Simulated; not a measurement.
# Ca8RbW5, PBE: a self-consistent calculation at fixed positions

Program: an electronic-structure code (development build), plane waves with its own PAW datasets. The cell is a known structure type with other elements put in, at an estimated volume. It was generated, and needn't be a real material.

## Input

Lengths are in Å, energies in eV and positions fractional. Keys for the starting density, mixing and convergence are left out.

```yaml
crystal:
  lattice:
    - [0.0, 3.743752, 0.0]
    - [9.671178, -1.871876, 0.0]
    - [2.387954, 0.0, -9.076537]
  atoms:
    - { symbol: Ca, position: [0.2391, 0.4782, 0.8451] }
    - { symbol: Ca, position: [0.7609, 0.5218, 0.1549] }
    - { symbol: Rb, position: [0.5, 0.0, 0.5] }
    - { symbol: Ca, position: [0.1695, 0.339, 0.5131] }
    - { symbol: Ca, position: [0.8305, 0.661, 0.4869] }
    - { symbol: Ca, position: [0.0869, 0.1738, 0.1724] }
    - { symbol: Ca, position: [0.9131, 0.8262, 0.8276] }
    - { symbol: Ca, position: [0.5752, 0.1504, 0.8438] }
    - { symbol: Ca, position: [0.4248, 0.8496, 0.1562] }
    - { symbol: W, position: [0.2949, 0.5898, 0.3354] }
    - { symbol: W, position: [0.7051, 0.4102, 0.6646] }
    - { symbol: W, position: [0.3422, 0.6844, 0.9823] }
    - { symbol: W, position: [0.6578, 0.3156, 0.0177] }
    - { symbol: W, position: [0.0, 0.0, 0.0] }
kpoints:
  mp_grid: { grid: [5, 2, 2], shift: [0.5, 0.5, 0.0] }
magnetization:
  spin_polarized: false
scf:
  occupations: { method: fermi_dirac, width: 0.0953 }
  lower_state_search: "off"
hamiltonian:
  pseudopotentials: { kind: paw }
  xc: pbe
basis:
  ecutwfc: 420
```

## Result

- Free energy: -69693.6268 eV per cell, -4978.1162 eV per atom (its zero depends on the PAW datasets)
- Energy extrapolated to zero smearing: -69693.2595 eV per cell
- Valence electrons: 159
- k-points at the start of the run: 10
- Spin: not polarised

Electrons near each atom are the smooth valence density's integral over a sphere (radii in Å: Ca 1.40, Rb 1.40, W 1.40). The spheres may overlap, only waves up to 11 Å⁻¹ are summed, and the values aren't ionic charges.

| Atom | Electrons |
|---|---|
| Ca 1 | 9.08 |
| Ca 2 | 9.08 |
| Rb 3 | 7.50 |
| Ca 4 | 9.03 |
| Ca 5 | 9.03 |
| Ca 6 | 9.04 |
| Ca 7 | 9.04 |
| Ca 8 | 9.15 |
| Ca 9 | 9.15 |
| W 10 | 12.60 |
| W 11 | 12.60 |
| W 12 | 12.61 |
| W 13 | 12.61 |
| W 14 | 12.63 |

Long-wave Fourier components of the smooth valence density, as its integral over the cell times exp(-iG·r), in electrons:

| h k l | d, Å | Re | Im |
|---|---|---|---|
| 0 1 0 | 9.353 | -20.3 | 0.00 |
| 0 0 1 | 9.076 | 28.6 | 0.00 |
| 0 1 1 | 7.543 | 25.4 | 0.00 |
| 0 1 -1 | 5.816 | 4.50 | 0.00 |
| 0 2 0 | 4.676 | 5.95 | 0.00 |
| 0 2 1 | 4.669 | -24.7 | 0.00 |
| 0 1 2 | 4.564 | -6.94 | 0.00 |
| 0 0 2 | 4.538 | 22.1 | 0.00 |
| 0 2 -1 | 3.784 | 10.5 | 0.00 |
| 0 2 2 | 3.772 | 12.8 | 0.00 |
| 0 1 -2 | 3.728 | 18.3 | 0.00 |
| 1 0 0 | 3.671 | -4.29 | 0.00 |
| 1 -1 0 | 3.671 | -4.29 | 0.00 |
| 1 0 1 | 3.464 | -11.9 | 0.00 |

This state isn't known to be the ground state.
